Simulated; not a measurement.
# Cl2N2Hf2, PBE: a self-consistent calculation at fixed positions

Program: an electronic-structure code (development build), plane waves with its own PAW datasets. The cell is a known structure type with other elements put in, then strained and with its atoms displaced. It was generated, and needn't be a real material.

## Input

Lengths are in Å, energies in eV and positions fractional. Keys for the starting density, mixing and convergence are left out.

```yaml
crystal:
  lattice:
    - [4.110513, 0.075629, 0.085215]
    - [0.065421, 3.417389, -0.126425]
    - [0.178939, -0.306893, 7.921716]
  atoms:
    - { symbol: Cl, position: [0.25772, 0.244064, 0.33198] }
    - { symbol: Cl, position: [0.739029, 0.750287, 0.661487] }
    - { symbol: "N", position: [0.260714, 0.249867, 0.958399] }
    - { symbol: "N", position: [0.747683, 0.759945, 0.045352] }
    - { symbol: Hf, position: [0.245273, 0.736821, 0.10095] }
    - { symbol: Hf, position: [0.765586, 0.246604, 0.899304] }
kpoints:
  mp_grid: { grid: [5, 5, 3], shift: [0.0, 0.5, 0.0] }
magnetization:
  spin_polarized: false
scf:
  occupations: { method: fermi_dirac }
  lower_state_search: "off"
hamiltonian:
  pseudopotentials: { kind: paw }
  xc: pbe
basis:
  ecutwfc: 420
```

## Result

- Free energy: -34379.7967 eV per cell, -5729.9661 eV per atom (its zero depends on the PAW datasets)
- Energy extrapolated to zero smearing: -34379.7967 eV per cell
- Valence electrons: 76
- k-points at the start of the run: 38
- Spin: not polarised

Electrons near each atom are the smooth valence density's integral over a sphere (radii in Å: Cl 1.28, N 1.02, Hf 1.40). The spheres may overlap, only waves up to 11 Å⁻¹ are summed, and the values aren't ionic charges.

| Atom | Electrons |
|---|---|
| Cl 1 | 6.31 |
| Cl 2 | 6.29 |
| N 3 | 5.21 |
| N 4 | 5.18 |
| Hf 5 | 24.64 |
| Hf 6 | 24.53 |

Long-wave Fourier components of the smooth valence density, as its integral over the cell times exp(-iG·r), in electrons:

| h k l | d, Å | Re | Im |
|---|---|---|---|
| 0 0 1 | 7.899 | 41.6 | -0.28 |
| 1 0 0 | 4.105 | 1.66 | -0.10 |
| 0 0 2 | 3.950 | 14.7 | -0.39 |
| 1 0 1 | 3.712 | -26.6 | 0.42 |
| 1 0 -1 | 3.577 | 29.8 | -0.86 |
| 0 1 0 | 3.408 | -0.72 | -0.06 |
| 0 1 -1 | 3.220 | -17.4 | -1.15 |
| 0 1 1 | 3.045 | 15.6 | 0.69 |
| 1 0 2 | 2.913 | -22.5 | 1.27 |
| 1 0 -2 | 2.784 | 23.3 | -0.87 |
| 0 1 -2 | 2.684 | -39.4 | -1.51 |
| 1 1 0 | 2.675 | 19.6 | 0.79 |
| 0 0 3 | 2.633 | -0.20 | 0.23 |
| 1 -1 0 | 2.572 | -19.4 | 2.67 |

This state isn't known to be the ground state.
